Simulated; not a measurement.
# K2F6RhNa, r2SCAN: a self-consistent calculation at fixed positions

Program: an electronic-structure code (development build), plane waves with its own PAW datasets. The cell is a slab in vacuum. It was generated, and needn't be a real material.

## Input

Lengths are in Å, energies in eV and positions fractional. Keys for the starting density, mixing and convergence are left out.

```yaml
crystal:
  lattice:
    - [5.89706, 0.0, 0.0]
    - [-2.915876, -5.080055, 0.0]
    - [0.0, 0.0, 12.402512]
  atoms:
    - { symbol: K, position: [0.700378, 0.316556, 0.05824] }
    - { symbol: K, position: [0.997595, 0.933058, 0.249917] }
    - { symbol: F, position: [0.993386, 0.426166, 0.24715] }
    - { symbol: F, position: [0.227066, 0.812451, 0.062269] }
    - { symbol: F, position: [0.734016, 0.815244, 0.0468] }
    - { symbol: F, position: [0.546471, 0.447862, 0.240722] }
    - { symbol: F, position: [0.202664, 0.302774, 0.057243] }
    - { symbol: F, position: [0.568454, 0.966868, 0.247874] }
    - { symbol: Rh, position: [0.710507, 0.268751, 0.346476] }
    - { symbol: Na, position: [0.357909, 0.623578, 0.13942] }
kpoints:
  mp_grid: { grid: [4, 4, 1], shift: [0.0, 0.0, 0.0] }
magnetization:
  spin_polarized: false
scf:
  occupations: { method: gaussian, width: 0.0316 }
  lower_state_search: "off"
hamiltonian:
  pseudopotentials: { kind: paw }
  xc: r2scan
basis:
  ecutwfc: 500
```

## Result

- Free energy: -15845.9836 eV per cell, -1584.5984 eV per atom (its zero depends on the PAW datasets)
- Energy extrapolated to zero smearing: -15845.9735 eV per cell
- Valence electrons: 86
- k-points at the start of the run: 10
- Spin: not polarised

Electrons near each atom are the smooth valence density's integral over a sphere (radii in Å: K 1.40, F 0.96, Rh 1.40, Na 1.40). The spheres may overlap, only waves up to 11 Å⁻¹ are summed, and the values aren't ionic charges.

| Atom | Electrons |
|---|---|
| K 1 | 7.81 |
| K 2 | 7.81 |
| F 3 | 6.71 |
| F 4 | 6.62 |
| F 5 | 6.56 |
| F 6 | 6.66 |
| F 7 | 6.60 |
| F 8 | 6.69 |
| Rh 9 | 16.09 |
| Na 10 | 9.09 |

Long-wave Fourier components of the smooth valence density, as its integral over the cell times exp(-iG·r), in electrons:

| h k l | d, Å | Re | Im |
|---|---|---|---|
| 0 0 1 | 12.402 | 25.0 | -59.7 |
| 0 0 2 | 6.201 | -13.2 | -13.4 |
| 1 0 0 | 5.114 | -7.01 | 12.8 |
| 1 -1 0 | 5.086 | -13.0 | 1.97 |
| 0 1 0 | 5.080 | -6.35 | -9.69 |
| 1 0 1 | 4.728 | 9.42 | -5.60 |
| 1 0 -1 | 4.728 | -12.1 | -16.2 |
| 1 -1 1 | 4.706 | 8.73 | 17.8 |
| 1 -1 -1 | 4.706 | 6.10 | -4.27 |
| 0 1 1 | 4.701 | -10.9 | 15.8 |
| 0 1 -1 | 4.701 | 5.62 | 5.79 |
| 0 0 3 | 4.134 | 16.9 | -3.59 |
| 1 0 2 | 3.946 | -16.5 | -5.28 |
| 1 0 -2 | 3.946 | 18.9 | -9.30 |

This state isn't known to be the ground state.
